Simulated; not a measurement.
# Nd2Br8Y2, PBE: a self-consistent calculation at fixed positions

Program: an electronic-structure code (development build), plane waves with its own PAW datasets. The cell is a known structure type with other elements put in, then strained and with its atoms displaced. It was generated, and needn't be a real material.

## Input

Lengths are in Å, energies in eV and positions fractional. Keys for the starting density, mixing and convergence are left out.

```yaml
crystal:
  lattice:
    - [-1.681554, 0.035818, 7.998037]
    - [6.95349, -0.032424, -0.052535]
    - [2.603549, 6.978713, 3.997403]
  atoms:
    - { symbol: Nd, position: [0.080451, 0.764108, 0.752868] }
    - { symbol: Nd, position: [0.809831, 0.127382, 0.256713] }
    - { symbol: Br, position: [0.816862, 0.76015, 0.599] }
    - { symbol: Br, position: [0.530969, 0.10552, 0.640065] }
    - { symbol: Br, position: [0.178746, 0.279057, 0.388711] }
    - { symbol: Br, position: [0.450535, 0.884812, 0.359797] }
    - { symbol: Br, position: [0.753272, 0.503436, 0.092686] }
    - { symbol: Br, position: [0.157114, 0.965061, 0.075842] }
    - { symbol: Br, position: [0.232852, 0.482138, 0.897428] }
    - { symbol: Br, position: [0.896775, 0.088784, 0.89935] }
    - { symbol: "Y", position: [0.498755, 0.755196, 0.009432] }
    - { symbol: "Y", position: [0.487767, 0.285463, 0.962376] }
kpoints:
  mp_grid: { grid: [3, 3, 3], shift: [0.0, 0.0, 0.0] }
magnetization:
  spin_polarized: false
scf:
  occupations: { method: fermi_dirac }
  lower_state_search: "off"
hamiltonian:
  pseudopotentials: { kind: paw }
  xc: pbe
basis:
  ecutwfc: 420
```

## Result

- Free energy: -44638.5753 eV per cell, -3719.8813 eV per atom (its zero depends on the PAW datasets)
- Energy extrapolated to zero smearing: -44637.7990 eV per cell
- Valence electrons: 106
- k-points at the start of the run: 14
- Spin: not polarised

Electrons near each atom are the smooth valence density's integral over a sphere (radii in Å: Nd 1.40, Br 1.40, Y 1.40). The spheres may overlap, only waves up to 11 Å⁻¹ are summed, and the values aren't ionic charges.

| Atom | Electrons |
|---|---|
| Nd 1 | 11.60 |
| Nd 2 | 11.61 |
| Br 3 | 6.09 |
| Br 4 | 6.09 |
| Br 5 | 6.03 |
| Br 6 | 6.16 |
| Br 7 | 6.23 |
| Br 8 | 6.15 |
| Br 9 | 6.18 |
| Br 10 | 6.11 |
| Y 11 | 8.76 |
| Y 12 | 8.84 |

Long-wave Fourier components of the smooth valence density, as its integral over the cell times exp(-iG·r), in electrons:

| h k l | d, Å | Re | Im |
|---|---|---|---|
| 0 0 1 | 6.977 | 20.6 | 2.32 |
| 1 0 1 | 6.951 | 2.84 | 3.10 |
| 1 0 0 | 6.910 | -1.48 | 2.42 |
| 0 1 0 | 6.127 | 14.3 | 1.24 |
| 0 1 1 | 6.090 | -22.5 | -7.37 |
| 1 -1 0 | 5.823 | -3.03 | 1.46 |
| 1 1 1 | 4.703 | -4.71 | -6.34 |
| 1 -1 1 | 4.496 | 18.9 | -0.17 |
| 1 -1 -1 | 4.445 | -11.4 | -2.26 |
| 1 0 2 | 4.031 | -6.87 | -4.26 |
| 1 0 -1 | 4.007 | -13.6 | -5.94 |
| 2 0 1 | 3.993 | 14.6 | 13.5 |
| 1 1 0 | 3.902 | 6.90 | 8.32 |
| 1 1 2 | 3.898 | -15.6 | -10.6 |

This state isn't known to be the ground state.
